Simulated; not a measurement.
# Y2Rh4Si3, PBE: a self-consistent calculation at fixed positions

Program: an electronic-structure code (development build), plane waves with its own PAW datasets. The cell is a crystal's, with a point defect. It was generated, and needn't be a real material.

## Input

Lengths are in Å, energies in eV and positions fractional. Keys for the starting density, mixing and convergence are left out.

```yaml
crystal:
  lattice:
    - [-2.038079, 1.991455, 4.82471]
    - [4.057897, 0.014839, -0.013873]
    - [2.067756, 6.205243, -4.909038]
  atoms:
    - { symbol: "Y", position: [0.997632, 0.006771, 0.006607] }
    - { symbol: "Y", position: [0.451956, 0.960562, 0.50108] }
    - { symbol: Rh, position: [0.127079, 0.238096, 0.619835] }
    - { symbol: Rh, position: [0.611531, 0.244522, 0.120621] }
    - { symbol: Rh, position: [0.367109, 0.762017, 0.877065] }
    - { symbol: Rh, position: [0.879997, 0.728895, 0.393573] }
    - { symbol: Si, position: [0.521074, 0.381664, 0.795924] }
    - { symbol: Si, position: [0.440882, 0.629904, 0.181384] }
    - { symbol: Si, position: [0.959881, 0.657095, 0.691215] }
kpoints:
  mp_grid: { grid: [4, 5, 3], shift: [0.0, 0.5, 0.5] }
magnetization:
  spin_polarized: false
scf:
  occupations: { method: fermi_dirac }
  lower_state_search: "off"
hamiltonian:
  pseudopotentials: { kind: paw }
  xc: pbe
basis:
  ecutwfc: 420
```

## Result

- Free energy: -35223.3797 eV per cell, -3913.7089 eV per atom (its zero depends on the PAW datasets)
- Energy extrapolated to zero smearing: -35223.2981 eV per cell
- Valence electrons: 102
- k-points at the start of the run: 31
- Spin: not polarised

Electrons near each atom are the smooth valence density's integral over a sphere (radii in Å: Y 1.40, Rh 1.40, Si 1.40). The spheres may overlap, only waves up to 11 Å⁻¹ are summed, and the values aren't ionic charges.

| Atom | Electrons |
|---|---|
| Y 1 | 8.80 |
| Y 2 | 8.86 |
| Rh 3 | 16.73 |
| Rh 4 | 16.46 |
| Rh 5 | 16.80 |
| Rh 6 | 16.34 |
| Si 7 | 4.16 |
| Si 8 | 3.86 |
| Si 9 | 4.20 |

Long-wave Fourier components of the smooth valence density, as its integral over the cell times exp(-iG·r), in electrons:

| h k l | d, Å | Re | Im |
|---|---|---|---|
| 0 0 1 | 7.603 | -0.05 | 4.04 |
| 1 0 0 | 5.019 | -2.18 | -4.06 |
| 1 0 -1 | 4.838 | -41.8 | -1.87 |
| 0 0 2 | 3.801 | 13.9 | -2.50 |
| 1 -1 -1 | 3.751 | 7.02 | 1.88 |
| 1 0 1 | 3.746 | 6.69 | 2.77 |
| 0 1 0 | 3.733 | 9.96 | 2.71 |
| 0 1 1 | 3.574 | 0.98 | -2.04 |
| 1 -1 0 | 3.562 | -0.26 | -4.87 |
| 1 0 -2 | 3.528 | 3.57 | -0.44 |
| 1 -1 -2 | 3.196 | -0.73 | 2.60 |
| 0 1 -1 | 3.165 | 1.61 | -3.48 |
| 0 1 2 | 2.894 | -28.6 | 0.26 |
| 1 -1 1 | 2.873 | -28.1 | 2.35 |

This state isn't known to be the ground state.
